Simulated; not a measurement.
# Zr8O15, PBE: a self-consistent calculation at fixed positions

Program: an electronic-structure code (development build), plane waves with its own PAW datasets. The cell is a crystal's, with a point defect. It was generated, and needn't be a real material.

## Input

Lengths are in Å, energies in eV and positions fractional. Keys for the starting density, mixing and convergence are left out.

```yaml
crystal:
  lattice:
    - [0.0, 5.11240609, 5.11240609]
    - [5.11240609, 0.0, 5.11240609]
    - [5.11240609, 5.11240609, 0.0]
  atoms:
    - { symbol: Zr, position: [0.001262166, 0.001262166, 0.001262166], spin: 0.25 }
    - { symbol: Zr, position: [0.001262166, 0.001262166, 0.496213501], spin: 0.25 }
    - { symbol: Zr, position: [0.001262166, 0.496213501, 0.001262166], spin: 0.25 }
    - { symbol: Zr, position: [0.0, 0.5, 0.5] }
    - { symbol: Zr, position: [0.496213501, 0.001262166, 0.001262166], spin: 0.25 }
    - { symbol: Zr, position: [0.5, 0.0, 0.5] }
    - { symbol: Zr, position: [0.5, 0.5, 0.0] }
    - { symbol: Zr, position: [0.5, 0.5, 0.5] }
    - { symbol: O, position: [0.125, 0.125, 0.125] }
    - { symbol: O, position: [0.125, 0.125, 0.625] }
    - { symbol: O, position: [0.125, 0.625, 0.125] }
    - { symbol: O, position: [0.125, 0.625, 0.625] }
    - { symbol: O, position: [0.625, 0.125, 0.125] }
    - { symbol: O, position: [0.625, 0.125, 0.625] }
    - { symbol: O, position: [0.625, 0.625, 0.125] }
    - { symbol: O, position: [0.625, 0.625, 0.625] }
    - { symbol: O, position: [0.375, 0.375, 0.375] }
    - { symbol: O, position: [0.375, 0.375, 0.875] }
    - { symbol: O, position: [0.375, 0.875, 0.375] }
    - { symbol: O, position: [0.375, 0.875, 0.875] }
    - { symbol: O, position: [0.875, 0.375, 0.375] }
    - { symbol: O, position: [0.875, 0.375, 0.875] }
    - { symbol: O, position: [0.875, 0.875, 0.375] }
kpoints:
  mp_grid: { grid: [3, 3, 3], shift: [0.0, 0.0, 0.0] }
magnetization:
  spin_polarized: true
scf:
  occupations: { method: fermi_dirac }
hamiltonian:
  pseudopotentials: { kind: paw }
  xc: pbe
basis:
  ecutwfc: 420
total_charge: 1
```

## Result

- Free energy: -42033.8603 eV per cell, -1827.5591 eV per atom (its zero depends on the PAW datasets)
- Energy extrapolated to zero smearing: -42033.8559 eV per cell
- Valence electrons: 185
- k-points at the start of the run: 4
- Spin: collinear
- Total spin moment of the cell: about 0.9 μB

Electrons near each atom are the smooth valence density's integral over a sphere (radii in Å: Zr 1.40, O 0.95). The spheres may overlap, only waves up to 11 Å⁻¹ are summed, and the values aren't ionic charges. The spin moments are the program's own, from other spheres that don't overlap.

| Atom | Electrons | Spin moment, μB |
|---|---|---|
| Zr 1 | 10.04 | 0.04 |
| Zr 2 | 10.04 | 0.04 |
| Zr 3 | 10.04 | 0.04 |
| Zr 4 | 10.08 | 0.00 |
| Zr 5 | 10.04 | 0.04 |
| Zr 6 | 10.08 | 0.00 |
| Zr 7 | 10.08 | 0.00 |
| Zr 8 | 10.08 | 0.00 |
| O 9 | 5.77 | 0.05 |
| O 10 | 5.76 | 0.02 |
| O 11 | 5.76 | 0.02 |
| O 12 | 5.76 | 0.02 |
| O 13 | 5.76 | 0.02 |
| O 14 | 5.76 | 0.02 |
| O 15 | 5.76 | 0.02 |
| O 16 | 5.77 | 0.00 |
| O 17 | 5.77 | 0.01 |
| O 18 | 5.77 | 0.00 |
| O 19 | 5.77 | 0.00 |
| O 20 | 5.77 | 0.00 |
| O 21 | 5.77 | 0.00 |
| O 22 | 5.77 | 0.00 |
| O 23 | 5.77 | 0.00 |

Long-wave Fourier components of the smooth valence density, as its integral over the cell times exp(-iG·r), in electrons:

| h k l | d, Å | Re | Im |
|---|---|---|---|
| 0 0 1 | 5.903 | -4.02 | -4.42 |
| 0 1 0 | 5.903 | -4.02 | -4.42 |
| 1 0 0 | 5.903 | -4.02 | -4.42 |
| 1 1 1 | 5.903 | 4.02 | -4.42 |
| 0 1 1 | 5.112 | 0.00 | -6.11 |
| 1 0 1 | 5.112 | 0.00 | -6.11 |
| 1 1 0 | 5.112 | 0.00 | -6.11 |
| 1 1 2 | 3.615 | 5.00 | 0.00 |
| 1 2 1 | 3.615 | 5.00 | 0.00 |
| 1 -1 0 | 3.615 | -5.00 | 0.00 |
| 2 1 1 | 3.615 | 5.00 | 0.00 |
| 0 1 -1 | 3.615 | -5.00 | 0.00 |
| 1 0 -1 | 3.615 | -5.00 | 0.00 |
| 0 1 2 | 3.083 | 3.27 | -3.34 |

This state isn't known to be the ground state.
